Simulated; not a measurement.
# Tb3Ge4Cu4, PBE: a self-consistent calculation at fixed positions

Program: an electronic-structure code (development build), plane waves with its own PAW datasets. The cell is strained, with displaced atoms. It was generated, and needn't be a real material.

## Input

Lengths are in Å, energies in eV and positions fractional. Keys for the starting density, mixing and convergence are left out.

```yaml
crystal:
  lattice:
    - [-0.039195, -0.099952, 4.307221]
    - [-0.10847, -6.43104, 0.157991]
    - [7.250702, 3.37938, -2.297652]
  atoms:
    - { symbol: Tb, position: [0.087625, 0.106655, 0.219457] }
    - { symbol: Tb, position: [0.864773, 0.815593, 0.759135] }
    - { symbol: Tb, position: [0.0457, 0.552508, 0.982563] }
    - { symbol: Ge, position: [0.210246, 0.680475, 0.447493] }
    - { symbol: Ge, position: [0.805232, 0.317341, 0.604919] }
    - { symbol: Cu, position: [0.315162, 0.134484, 0.623611] }
    - { symbol: Cu, position: [0.671833, 0.916364, 0.349183] }
    - { symbol: Cu, position: [0.311195, 0.478077, 0.636848] }
    - { symbol: Cu, position: [0.686823, 0.509933, 0.320469] }
    - { symbol: Ge, position: [0.482932, 0.83003, 0.978119] }
    - { symbol: Ge, position: [0.582017, 0.218772, 0.026963] }
kpoints:
  mp_grid: { grid: [5, 3, 3], shift: [0.5, 0.0, 0.5] }
magnetization:
  spin_polarized: false
scf:
  occupations: { method: fermi_dirac }
  lower_state_search: "off"
hamiltonian:
  pseudopotentials: { kind: paw }
  xc: pbe
basis:
  ecutwfc: 420
```

## Result

- Free energy: -73499.2528 eV per cell, -6681.7503 eV per atom (its zero depends on the PAW datasets)
- Energy extrapolated to zero smearing: -73498.0862 eV per cell
- Valence electrons: 189
- k-points at the start of the run: 23
- Spin: not polarised

Electrons near each atom are the smooth valence density's integral over a sphere (radii in Å: Tb 1.40, Ge 1.40, Cu 1.40). The spheres may overlap, only waves up to 11 Å⁻¹ are summed, and the values aren't ionic charges.

| Atom | Electrons |
|---|---|
| Tb 1 | 17.02 |
| Tb 2 | 17.04 |
| Tb 3 | 17.03 |
| Ge 4 | 13.09 |
| Ge 5 | 13.27 |
| Cu 6 | 18.69 |
| Cu 7 | 18.46 |
| Cu 8 | 19.07 |
| Cu 9 | 18.77 |
| Ge 10 | 13.36 |
| Ge 11 | 13.23 |

Long-wave Fourier components of the smooth valence density, as its integral over the cell times exp(-iG·r), in electrons:

| h k l | d, Å | Re | Im |
|---|---|---|---|
| 0 0 1 | 7.173 | -18.4 | 0.87 |
| 0 1 -1 | 5.934 | 5.85 | 16.9 |
| 0 1 0 | 5.793 | -6.13 | 3.06 |
| 1 0 -1 | 4.141 | -15.1 | 3.84 |
| 1 0 0 | 4.103 | -5.95 | 2.63 |
| 0 1 -2 | 3.896 | 32.8 | -0.62 |
| 0 1 1 | 3.778 | 8.65 | -2.95 |
| 1 1 -1 | 3.656 | 19.0 | 12.6 |
| 0 0 2 | 3.587 | 2.01 | -9.13 |
| 1 -1 0 | 3.499 | 0.19 | -0.14 |
| 1 1 -2 | 3.301 | -2.06 | 20.9 |
| 1 0 -2 | 3.226 | 21.8 | -17.9 |
| 1 1 0 | 3.215 | -15.1 | 9.92 |
| 0 2 -1 | 3.212 | 0.12 | 19.0 |

This state isn't known to be the ground state.
